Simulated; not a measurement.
# Ba2F2Zn2Sb2, PBE: a self-consistent calculation at fixed positions

Program: an electronic-structure code (development build), plane waves with its own PAW datasets. The cell matches entry 7203813 of the Crystallography Open Database, at 1.020 times its volume per atom.

## Input

Lengths are in Å, energies in eV and positions fractional. Keys for the starting density, mixing and convergence are left out.

```yaml
crystal:
  lattice:
    - [4.466985, 0.0, 0.0]
    - [0.0, 4.466985, 0.0]
    - [0.0, 0.0, 9.842001]
  atoms:
    - { symbol: Ba, position: [0.75, 0.75, 0.35079] }
    - { symbol: Ba, position: [0.25, 0.25, 0.64921] }
    - { symbol: F, position: [0.25, 0.75, 0.5] }
    - { symbol: F, position: [0.75, 0.25, 0.5] }
    - { symbol: Zn, position: [0.25, 0.75, 0.0] }
    - { symbol: Zn, position: [0.75, 0.25, 0.0] }
    - { symbol: Sb, position: [0.25, 0.25, 0.16604] }
    - { symbol: Sb, position: [0.75, 0.75, 0.83396] }
kpoints:
  mp_grid: { grid: [4, 4, 2], shift: [0.5, 0.5, 0.0] }
magnetization:
  spin_polarized: false
scf:
  occupations: { method: fermi_dirac }
  lower_state_search: "off"
hamiltonian:
  pseudopotentials: { kind: paw }
  xc: pbe
basis:
  ecutwfc: 420
```

## Result

- Free energy: -33131.8936 eV per cell, -4141.4867 eV per atom (its zero depends on the PAW datasets)
- Energy extrapolated to zero smearing: -33131.8933 eV per cell
- Valence electrons: 88
- k-points at the start of the run: 6
- Spin: not polarised

Electrons near each atom are the smooth valence density's integral over a sphere (radii in Å: Ba 1.40, F 0.96, Zn 1.40, Sb 1.40). The spheres may overlap, only waves up to 11 Å⁻¹ are summed, and the values aren't ionic charges.

| Atom | Electrons |
|---|---|
| Ba 1 | 7.35 |
| Ba 2 | 7.35 |
| F 3 | 6.70 |
| F 4 | 6.70 |
| Zn 5 | 11.17 |
| Zn 6 | 11.17 |
| Sb 7 | 13.20 |
| Sb 8 | 13.20 |

Long-wave Fourier components of the smooth valence density, as its integral over the cell times exp(-iG·r), in electrons:

| h k l | d, Å | Re | Im |
|---|---|---|---|
| 0 0 1 | 9.842 | 13.1 | 0.00 |
| 0 0 2 | 4.921 | 17.7 | 0.00 |
| 0 1 1 | 4.068 | -10.6 | 0.00 |
| 0 1 -1 | 4.068 | 10.6 | 0.00 |
| 1 0 1 | 4.068 | -10.6 | 0.00 |
| 1 0 -1 | 4.068 | 10.6 | 0.00 |
| 0 1 2 | 3.308 | -24.4 | 0.00 |
| 0 1 -2 | 3.308 | 24.4 | 0.00 |
| 1 0 2 | 3.308 | -24.4 | 0.00 |
| 1 0 -2 | 3.308 | 24.4 | 0.00 |
| 0 0 3 | 3.281 | -5.49 | 0.00 |
| 1 1 0 | 3.159 | 2.61 | 0.00 |
| 1 -1 0 | 3.159 | -2.61 | 0.00 |
| 1 1 1 | 3.007 | 0.91 | 0.00 |

This state isn't known to be the ground state.
